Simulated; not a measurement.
# Cs3CeF6, PBE: a self-consistent calculation at fixed positions

Program: an electronic-structure code (development build), plane waves with its own PAW datasets. The cell matches entry 1527530 of the Crystallography Open Database, at 0.994 times its volume per atom.

## Input

Lengths are in Å, energies in eV and positions fractional. Keys for the starting density, mixing and convergence are left out.

```yaml
crystal:
  lattice:
    - [0.0, 4.955595, 4.955595]
    - [4.955595, 0.0, 4.955595]
    - [4.955595, 4.955595, 0.0]
  atoms:
    - { symbol: Cs, position: [0.5, 0.5, 0.5] }
    - { symbol: Cs, position: [0.25, 0.25, 0.25] }
    - { symbol: Cs, position: [0.75, 0.75, 0.75] }
    - { symbol: Ce, position: [0.0, 0.0, 0.0] }
    - { symbol: F, position: [0.8, 0.2, 0.2] }
    - { symbol: F, position: [0.2, 0.8, 0.2] }
    - { symbol: F, position: [0.2, 0.8, 0.8] }
    - { symbol: F, position: [0.8, 0.2, 0.8] }
    - { symbol: F, position: [0.2, 0.2, 0.8] }
    - { symbol: F, position: [0.8, 0.8, 0.2] }
kpoints:
  mp_grid: { grid: [3, 3, 3], shift: [0.0, 0.0, 0.0] }
magnetization:
  spin_polarized: false
scf:
  occupations: { method: fermi_dirac }
  lower_state_search: "off"
hamiltonian:
  pseudopotentials: { kind: paw }
  xc: pbe
basis:
  ecutwfc: 420
```

## Result

- Free energy: -28448.6440 eV per cell, -2844.8644 eV per atom (its zero depends on the PAW datasets)
- Energy extrapolated to zero smearing: -28448.5498 eV per cell
- Valence electrons: 81
- k-points at the start of the run: 4
- Spin: not polarised

Electrons near each atom are the smooth valence density's integral over a sphere (radii in Å: Cs 1.40, Ce 1.40, F 0.96). The spheres may overlap, only waves up to 11 Å⁻¹ are summed, and the values aren't ionic charges.

| Atom | Electrons |
|---|---|
| Cs 1 | 6.71 |
| Cs 2 | 6.67 |
| Cs 3 | 6.67 |
| Ce 4 | 10.63 |
| F 5 | 6.78 |
| F 6 | 6.78 |
| F 7 | 6.78 |
| F 8 | 6.78 |
| F 9 | 6.78 |
| F 10 | 6.78 |

Long-wave Fourier components of the smooth valence density, as its integral over the cell times exp(-iG·r), in electrons:

| h k l | d, Å | Re | Im |
|---|---|---|---|
| 0 0 1 | 5.722 | 14.9 | 0.00 |
| 0 1 0 | 5.722 | 14.9 | 0.00 |
| 1 0 0 | 5.722 | 14.9 | 0.00 |
| 1 1 1 | 5.722 | 14.9 | 0.00 |
| 0 1 1 | 4.956 | 18.0 | 0.00 |
| 1 0 1 | 4.956 | 18.0 | 0.00 |
| 1 1 0 | 4.956 | 18.0 | 0.00 |
| 0 1 -1 | 3.504 | 10.3 | 0.00 |
| 1 0 -1 | 3.504 | 10.3 | 0.00 |
| 1 1 2 | 3.504 | 10.3 | 0.00 |
| 1 2 1 | 3.504 | 10.3 | 0.00 |
| 1 -1 0 | 3.504 | 10.3 | 0.00 |
| 2 1 1 | 3.504 | 10.3 | 0.00 |
| 0 1 2 | 2.988 | -0.42 | 0.00 |

This state isn't known to be the ground state.
